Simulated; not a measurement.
# Ir4Ho2, r2SCAN: a self-consistent calculation at fixed positions

Program: an electronic-structure code (development build), plane waves with its own PAW datasets. The cell matches entry 1537873 of the Crystallography Open Database, at 1.042 times its volume per atom.

## Input

Lengths are in Å, energies in eV and positions fractional. Keys for the starting density, mixing and convergence are left out.

```yaml
crystal:
  lattice:
    - [0.0, 3.79619179, 3.79619179]
    - [3.79619179, 0.0, 3.79619179]
    - [3.79619179, 3.79619179, 0.0]
  atoms:
    - { symbol: Ir, position: [0.625, 0.625, 0.625], spin: 1.0 }
    - { symbol: Ir, position: [0.125, 0.625, 0.625], spin: 1.0 }
    - { symbol: Ir, position: [0.625, 0.625, 0.125], spin: 1.0 }
    - { symbol: Ir, position: [0.625, 0.125, 0.625], spin: 1.0 }
    - { symbol: Ho, position: [0.0, 0.0, 0.0], spin: 4.0 }
    - { symbol: Ho, position: [0.25, 0.25, 0.25], spin: 4.0 }
kpoints:
  mp_grid: { grid: [4, 4, 4], shift: [0.0, 0.0, 0.0] }
magnetization:
  spin_polarized: true
scf:
  occupations: { method: cold, width: 0.0434 }
hamiltonian:
  pseudopotentials: { kind: paw }
  xc: r2scan
basis:
  ecutwfc: 500
```

## Result

- Free energy: -70464.0256 eV per cell, -11744.0043 eV per atom (its zero depends on the PAW datasets)
- Energy extrapolated to zero smearing: -70464.0250 eV per cell
- Valence electrons: 110
- k-points at the start of the run: 36 (the crystal's symmetry wasn't imposed)
- Spin: collinear
- Total spin moment of the cell: about 7.6 μB

Electrons near each atom are the smooth valence density's integral over a sphere (radii in Å: Ir 1.40, Ho 1.40). The spheres may overlap, only waves up to 11 Å⁻¹ are summed, and the values aren't ionic charges. The spin moments are the program's own, from other spheres that don't overlap.

| Atom | Electrons | Spin moment, μB |
|---|---|---|
| Ir 1 | 16.13 | -0.12 |
| Ir 2 | 16.13 | -0.12 |
| Ir 3 | 16.13 | -0.11 |
| Ir 4 | 16.13 | -0.11 |
| Ho 5 | 18.82 | 3.98 |
| Ho 6 | 18.82 | 3.98 |

Long-wave Fourier components of the smooth valence density, as its integral over the cell times exp(-iG·r), in electrons:

| h k l | d, Å | Re | Im |
|---|---|---|---|
| 1 1 1 | 4.383 | -2.04 | -2.04 |
| 0 0 1 | 4.383 | -2.04 | 2.03 |
| 0 1 0 | 4.383 | -2.03 | 2.04 |
| 1 0 0 | 4.383 | -2.04 | 2.04 |
| 1 2 1 | 2.684 | 24.5 | 0.00 |
| 2 1 1 | 2.684 | 24.5 | 0.00 |
| 0 1 -1 | 2.684 | 24.5 | 0.00 |
| 1 0 -1 | 2.684 | 24.5 | 0.00 |
| 1 1 2 | 2.684 | 24.5 | 0.00 |
| 1 -1 0 | 2.684 | 24.5 | 0.00 |
| 0 2 1 | 2.289 | 20.8 | 20.9 |
| 1 2 2 | 2.289 | 20.9 | -20.9 |
| 2 0 1 | 2.289 | 20.9 | 20.8 |
| 2 1 2 | 2.289 | 20.8 | -20.9 |

This state isn't known to be the ground state. An open f shell has many self-consistent states, and a run often ends in a higher one.
